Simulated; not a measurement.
# CdK4P2, r2SCAN: a self-consistent calculation at fixed positions

Program: an electronic-structure code (development build), plane waves with its own PAW datasets. The cell is a known structure type with other elements put in, at an estimated volume, with no exact symmetry. It was generated, and needn't be a real material.

## Input

Lengths are in Å, energies in eV and positions fractional. Keys for the starting density, mixing and convergence are left out.

```yaml
crystal:
  lattice:
    - [3.04023841, 5.65417894, -0.09013085]
    - [-3.27807645, 5.79149413, -0.0077312]
    - [-3.3292606, 1.88680944, 10.69987588]
  atoms:
    - { symbol: Cd, position: [0.021895, 0.036688, 0.014316] }
    - { symbol: K, position: [0.378299, 0.220319, 0.178827] }
    - { symbol: K, position: [0.624555, 0.796469, 0.831558] }
    - { symbol: P, position: [0.101064, 0.772519, 0.259118] }
    - { symbol: P, position: [0.891923, 0.233241, 0.721989] }
    - { symbol: K, position: [0.20133, 0.592336, 0.641825] }
    - { symbol: K, position: [0.790599, 0.393735, 0.399975] }
kpoints:
  mp_grid: { grid: [4, 4, 2], shift: [0.5, 0.0, 0.0] }
magnetization:
  spin_polarized: false
scf:
  occupations: { method: methfessel_paxton, width: 0.0464 }
  lower_state_search: "off"
hamiltonian:
  pseudopotentials: { kind: paw }
  xc: r2scan
basis:
  ecutwfc: 500
```

## Result

- Free energy: -15957.0541 eV per cell, -2279.5792 eV per atom (its zero depends on the PAW datasets)
- Energy extrapolated to zero smearing: -15957.0541 eV per cell
- Valence electrons: 66
- k-points at the start of the run: 16
- Spin: not polarised

Electrons near each atom are the smooth valence density's integral over a sphere (radii in Å: Cd 1.40, K 1.40, P 1.39). The spheres may overlap, only waves up to 11 Å⁻¹ are summed, and the values aren't ionic charges.

| Atom | Electrons |
|---|---|
| Cd 1 | 18.57 |
| K 2 | 7.79 |
| K 3 | 7.78 |
| P 4 | 4.07 |
| P 5 | 4.02 |
| K 6 | 7.78 |
| K 7 | 7.78 |

Long-wave Fourier components of the smooth valence density, as the integral over the cell of the density times exp(-iG·r), in electrons:

| h k l | d, Å | Re | Im |
|---|---|---|---|
| 0 0 1 | 10.671 | 13.8 | -0.43 |
| 1 1 0 | 5.646 | 14.9 | -5.27 |
| 0 1 1 | 5.558 | 16.5 | -4.53 |
| 1 1 1 | 5.355 | 9.00 | -6.67 |
| 0 0 2 | 5.336 | 1.68 | -3.75 |
| 1 0 0 | 5.326 | 17.2 | -2.04 |
| 0 1 0 | 5.287 | 9.73 | -4.63 |
| 1 0 -1 | 5.190 | 13.3 | -2.77 |
| 1 1 -1 | 4.692 | 4.21 | -2.82 |
| 0 1 2 | 4.636 | 7.55 | -6.92 |
| 1 0 1 | 4.430 | 4.92 | -4.15 |
| 1 1 2 | 4.228 | 32.0 | -12.8 |
| 1 0 -2 | 4.205 | 34.7 | 5.43 |
| 0 1 -1 | 4.198 | 34.3 | 0.17 |

This state isn't known to be the ground state.
